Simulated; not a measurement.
# SbNdF6Cs2, PBE: a self-consistent calculation at fixed positions

Program: an electronic-structure code (development build), plane waves with its own PAW datasets. The cell is a known structure type with other elements put in, then strained and with its atoms displaced. It was generated, and needn't be a real material.

## Input

Lengths are in Å, energies in eV and positions fractional. Keys for the starting density, mixing and convergence are left out.

```yaml
crystal:
  lattice:
    - [0.006398, 4.784613, 4.774829]
    - [4.751305, 0.004076, 4.77715]
    - [4.757467, 4.793097, -0.002086]
  atoms:
    - { symbol: Sb, position: [0.022329, 0.020924, 0.018026] }
    - { symbol: Nd, position: [0.483896, 0.504351, 0.505302] }
    - { symbol: F, position: [0.778558, 0.196999, 0.25551] }
    - { symbol: F, position: [0.23789, 0.737168, 0.262234] }
    - { symbol: F, position: [0.257612, 0.768343, 0.771396] }
    - { symbol: F, position: [0.758695, 0.238204, 0.740063] }
    - { symbol: F, position: [0.237226, 0.222868, 0.770283] }
    - { symbol: F, position: [0.771782, 0.754682, 0.254649] }
    - { symbol: Cs, position: [0.255201, 0.223601, 0.25562] }
    - { symbol: Cs, position: [0.711407, 0.748023, 0.783004] }
kpoints:
  mp_grid: { grid: [3, 3, 3], shift: [0.5, 0.0, 0.0] }
magnetization:
  spin_polarized: false
scf:
  occupations: { method: fermi_dirac }
  lower_state_search: "off"
hamiltonian:
  pseudopotentials: { kind: paw }
  xc: pbe
basis:
  ecutwfc: 420
```

## Result

- Free energy: -30012.9034 eV per cell, -3001.2903 eV per atom (its zero depends on the PAW datasets)
- Energy extrapolated to zero smearing: -30012.4679 eV per cell
- Valence electrons: 89
- k-points at the start of the run: 14
- Spin: not polarised

Electrons near each atom are the smooth valence density's integral over a sphere (radii in Å: Sb 1.40, Nd 1.40, F 0.96, Cs 1.40). The spheres may overlap, only waves up to 11 Å⁻¹ are summed, and the values aren't ionic charges.

| Atom | Electrons |
|---|---|
| Sb 1 | 13.19 |
| Nd 2 | 11.55 |
| F 3 | 6.73 |
| F 4 | 6.70 |
| F 5 | 6.67 |
| F 6 | 6.66 |
| F 7 | 6.74 |
| F 8 | 6.66 |
| Cs 9 | 6.70 |
| Cs 10 | 6.69 |

Long-wave Fourier components of the smooth valence density, as its integral over the cell times exp(-iG·r), in electrons:

| h k l | d, Å | Re | Im |
|---|---|---|---|
| 0 0 1 | 5.516 | 3.04 | -1.23 |
| 1 1 1 | 5.513 | 5.26 | -5.16 |
| 0 1 0 | 5.507 | 6.73 | -0.77 |
| 1 0 0 | 5.503 | 3.06 | -3.02 |
| 1 0 1 | 4.787 | 22.5 | -6.00 |
| 1 1 0 | 4.777 | 23.2 | -3.98 |
| 0 1 1 | 4.751 | 23.6 | -2.51 |
| 0 1 -1 | 3.383 | 12.9 | 0.93 |
| 2 1 1 | 3.380 | 11.4 | -4.99 |
| 1 1 2 | 3.377 | 12.1 | -5.05 |
| 1 2 1 | 3.369 | 12.8 | -2.15 |
| 1 0 -1 | 3.369 | 12.8 | 2.33 |
| 1 -1 0 | 3.368 | 13.4 | 3.09 |
| 1 0 2 | 2.887 | 2.38 | -3.38 |

This state isn't known to be the ground state.
